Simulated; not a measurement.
# Si12Rh2, r2SCAN: a self-consistent calculation at fixed positions

Program: an electronic-structure code (development build), plane waves with its own PAW datasets. The cell is a known structure type with other elements put in, at an estimated volume. It was generated, and needn't be a real material.

## Input

Lengths are in Å, energies in eV and positions fractional. Keys for the starting density, mixing and convergence are left out.

```yaml
crystal:
  lattice:
    - [3.54571909, 2.04711883, 5.40636902]
    - [-3.54571909, 2.04711883, 5.40636902]
    - [0.0, -4.09423766, 5.40636902]
  atoms:
    - { symbol: Si, position: [0.8004, 0.3234, 0.8004] }
    - { symbol: Si, position: [0.8004, 0.8004, 0.3234] }
    - { symbol: Si, position: [0.3234, 0.8004, 0.8004] }
    - { symbol: Si, position: [0.1996, 0.6766, 0.1996] }
    - { symbol: Si, position: [0.6766, 0.1996, 0.1996] }
    - { symbol: Si, position: [0.1996, 0.1996, 0.6766] }
    - { symbol: Si, position: [0.9979, 0.6532, 0.9979] }
    - { symbol: Si, position: [0.9979, 0.9979, 0.6532] }
    - { symbol: Si, position: [0.6532, 0.9979, 0.9979] }
    - { symbol: Si, position: [0.0021, 0.3468, 0.0021] }
    - { symbol: Si, position: [0.3468, 0.0021, 0.0021] }
    - { symbol: Si, position: [0.0021, 0.0021, 0.3468] }
    - { symbol: Rh, position: [0.3757, 0.3757, 0.3757] }
    - { symbol: Rh, position: [0.6243, 0.6243, 0.6243] }
kpoints:
  mp_grid: { grid: [3, 3, 3], shift: [0.0, 0.0, 0.0] }
magnetization:
  spin_polarized: false
scf:
  occupations: { method: fermi_dirac, width: 0.0398 }
  lower_state_search: "off"
hamiltonian:
  pseudopotentials: { kind: paw }
  xc: r2scan
basis:
  ecutwfc: 500
```

## Result

- Free energy: -20483.0595 eV per cell, -1463.0757 eV per atom (its zero depends on the PAW datasets)
- Energy extrapolated to zero smearing: -20483.0312 eV per cell
- Valence electrons: 82
- k-points at the start of the run: 6
- Spin: not polarised

Electrons near each atom are the smooth valence density's integral over a sphere (radii in Å: Si 1.40, Rh 1.40). The spheres may overlap, only waves up to 11 Å⁻¹ are summed, and the values aren't ionic charges.

| Atom | Electrons |
|---|---|
| Si 1 | 4.69 |
| Si 2 | 4.69 |
| Si 3 | 4.69 |
| Si 4 | 4.69 |
| Si 5 | 4.69 |
| Si 6 | 4.69 |
| Si 7 | 3.93 |
| Si 8 | 3.93 |
| Si 9 | 3.93 |
| Si 10 | 3.93 |
| Si 11 | 3.93 |
| Si 12 | 3.93 |
| Rh 13 | 17.29 |
| Rh 14 | 17.29 |

Long-wave Fourier components of the smooth valence density, as its integral over the cell times exp(-iG·r), in electrons:

| h k l | d, Å | Re | Im |
|---|---|---|---|
| 0 0 1 | 5.743 | -12.2 | 0.00 |
| 0 1 0 | 5.743 | -12.2 | 0.00 |
| 1 0 0 | 5.743 | -12.2 | 0.00 |
| 1 1 1 | 5.406 | 25.5 | 0.00 |
| 0 1 1 | 4.896 | 2.41 | 0.00 |
| 1 0 1 | 4.896 | 2.41 | 0.00 |
| 1 1 0 | 4.896 | 2.41 | 0.00 |
| 0 1 -1 | 3.546 | 20.9 | 0.00 |
| 1 0 -1 | 3.546 | 20.9 | 0.00 |
| 1 -1 0 | 3.546 | 20.9 | 0.00 |
| 1 1 2 | 3.384 | -28.9 | 0.00 |
| 1 2 1 | 3.384 | -28.9 | 0.00 |
| 2 1 1 | 3.384 | -28.9 | 0.00 |
| 1 1 -1 | 3.017 | -21.3 | 0.00 |

This state isn't known to be the ground state.
